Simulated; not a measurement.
# Se4Cs2Fe2, LDA with spin-orbit coupling: a self-consistent calculation at fixed positions

Program: an electronic-structure code (development build), plane waves with its own PAW datasets. The cell is a known structure type with other elements put in, then strained and with its atoms displaced. It was generated, and needn't be a real material.

## Input

Lengths are in Å, energies in eV and positions fractional. Keys for the starting density, mixing and convergence are left out.

```yaml
crystal:
  lattice:
    - [0.052475, 0.007923, 5.629316]
    - [7.3241, -0.093373, 0.069031]
    - [3.557762, 6.033824, -2.77143]
  atoms:
    - { symbol: Se, position: [0.98785, 0.219775, 0.009491] }
    - { symbol: Se, position: [0.975493, 0.763249, 0.003688] }
    - { symbol: Cs, position: [0.305902, 0.6829, 0.650338] }
    - { symbol: Cs, position: [0.670922, 0.330134, 0.337505] }
    - { symbol: Fe, position: [0.24245, 0.988872, 0.985175], spin: 4, spin_axis: [0.47229, 0.80099, -0.36791] }
    - { symbol: Fe, position: [0.76718, 0.009138, 0.976231], spin: 4, spin_axis: [0.47229, 0.80099, -0.36791] }
    - { symbol: Se, position: [0.627291, 0.869759, 0.289343] }
    - { symbol: Se, position: [0.353449, 0.144857, 0.705106] }
kpoints:
  mp_grid: { grid: [4, 3, 3], shift: [0.0, 0.5, 0.0] }
magnetization:
  noncollinear: true
  spin_orbit: true
scf:
  occupations: { method: fermi_dirac }
hamiltonian:
  pseudopotentials: { kind: paw_fr }
  xc: lda
basis:
  ecutwfc: 420
```

## Result

- Free energy: -41396.5299 eV per cell, -5174.5662 eV per atom (its zero depends on the PAW datasets)
- Energy extrapolated to zero smearing: -41396.4640 eV per cell
- Valence electrons: 114
- k-points at the start of the run: 36
- Spin: spinor wavefunctions
- Total spin moment of the cell: about (0.0, 0.0, -0.3) μB

Electrons near each atom are the smooth valence density's integral over a sphere (radii in Å: Se 1.40, Cs 1.40, Fe 1.40). The spheres may overlap, only waves up to 11 Å⁻¹ are summed, and the values aren't ionic charges. The spin moments are the program's own, under a smooth weight round each atom that overlaps its neighbours', so an atom can show some of a neighbour's spin and they needn't add up to the total.

| Atom | Electrons | Spin moment (x, y, z), μB |
|---|---|---|
| Se 1 | 15.34 | -0.01, 0.01, 0.08 |
| Se 2 | 15.44 | -0.01, 0.01, 0.08 |
| Cs 3 | 6.66 | 0.00, 0.00, 0.00 |
| Cs 4 | 6.66 | 0.00, 0.00, 0.00 |
| Fe 5 | 16.09 | 0.30, -0.14, -2.21 |
| Fe 6 | 16.61 | -0.26, 0.14, 1.89 |
| Se 7 | 15.07 | 0.01, 0.00, -0.06 |
| Se 8 | 15.21 | 0.00, 0.00, -0.04 |

Long-wave Fourier components of the smooth valence density, as its integral over the cell times exp(-iG·r), in electrons:

| h k l | d, Å | Re | Im |
|---|---|---|---|
| 0 1 0 | 6.345 | 46.1 | -0.21 |
| 0 1 1 | 6.203 | 42.1 | 3.27 |
| 0 0 1 | 6.083 | 42.8 | 1.90 |
| 1 0 0 | 5.115 | 6.77 | 1.69 |
| 1 0 -1 | 5.102 | 8.50 | 2.94 |
| 1 1 0 | 4.503 | -9.75 | 0.31 |
| 1 -1 -1 | 4.422 | -10.7 | -1.27 |
| 0 2 1 | 3.661 | 33.6 | -0.36 |
| 1 1 -1 | 3.643 | 9.14 | 0.01 |
| 1 -1 0 | 3.608 | 3.16 | 0.07 |
| 1 1 1 | 3.597 | 6.24 | 0.42 |
| 0 1 -1 | 3.587 | 14.5 | -1.75 |
| 1 -1 -2 | 3.547 | 10.0 | 0.49 |
| 0 1 2 | 3.510 | 11.5 | 6.53 |

This state isn't known to be the ground state.
